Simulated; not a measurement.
# Cr2O2Br2, r2SCAN: a self-consistent calculation at fixed positions

Program: an electronic-structure code (development build), plane waves with its own PAW datasets. The cell is strained, with displaced atoms. It was generated, and needn't be a real material.

## Input

Lengths are in Å, energies in eV and positions fractional. Keys for the starting density, mixing and convergence are left out.

```yaml
crystal:
  lattice:
    - [3.964424, 0.028974, -0.14491]
    - [0.024242, 3.273408, 0.022477]
    - [-0.313603, 0.058139, 8.27276]
  atoms:
    - { symbol: Cr, position: [0.225752, 0.25809, 0.094474] }
    - { symbol: Cr, position: [0.737428, 0.755208, 0.894734] }
    - { symbol: O, position: [0.27034, 0.730635, 0.954242] }
    - { symbol: O, position: [0.764888, 0.21367, 0.035805] }
    - { symbol: Br, position: [0.251725, 0.736434, 0.330177] }
    - { symbol: Br, position: [0.771801, 0.226998, 0.688218] }
kpoints:
  mp_grid: { grid: [5, 6, 2], shift: [0.0, 0.5, 0.0] }
magnetization:
  spin_polarized: true
scf:
  occupations: { method: cold, width: 0.2277 }
hamiltonian:
  pseudopotentials: { kind: paw }
  xc: r2scan
basis:
  ecutwfc: 500
```

## Result

- Free energy: -13493.1404 eV per cell, -2248.8567 eV per atom (its zero depends on the PAW datasets)
- Energy extrapolated to zero smearing: -13493.1404 eV per cell
- Valence electrons: 54
- k-points at the start of the run: 30
- Spin: collinear
- Total spin moment of the cell: about 0.0 μB

Electrons near each atom are the smooth valence density's integral over a sphere (radii in Å: Cr 1.40, O 0.95, Br 1.40). The spheres may overlap, only waves up to 11 Å⁻¹ are summed, and the values aren't ionic charges. The spin moments are the program's own, from other spheres that don't overlap.

| Atom | Electrons | Spin moment, μB |
|---|---|---|
| Cr 1 | 13.69 | 2.31 |
| Cr 2 | 13.84 | -2.34 |
| O 3 | 5.77 | 0.01 |
| O 4 | 5.80 | 0.00 |
| Br 5 | 6.14 | -0.02 |
| Br 6 | 6.26 | 0.00 |

Long-wave Fourier components of the smooth valence density, as its integral over the cell times exp(-iG·r), in electrons:

| h k l | d, Å | Re | Im |
|---|---|---|---|
| 0 0 1 | 8.255 | 26.9 | 1.36 |
| 0 0 2 | 4.128 | 10.2 | 1.73 |
| 1 0 0 | 3.956 | 1.15 | 0.10 |
| 1 0 -1 | 3.676 | 16.8 | 1.34 |
| 1 0 1 | 3.468 | -15.4 | -0.98 |
| 0 1 0 | 3.273 | 0.54 | 0.12 |
| 0 1 1 | 3.058 | -7.61 | 0.03 |
| 0 1 -1 | 3.027 | 8.19 | -1.34 |
| 1 0 -2 | 2.969 | 8.79 | 1.42 |
| 1 0 2 | 2.755 | -8.82 | -3.85 |
| 0 0 3 | 2.752 | 5.32 | -0.79 |
| 0 1 2 | 2.583 | -22.7 | -1.28 |
| 0 1 -2 | 2.546 | 22.7 | -0.55 |
| 1 1 0 | 2.541 | -4.62 | -0.53 |

This state isn't known to be the ground state.
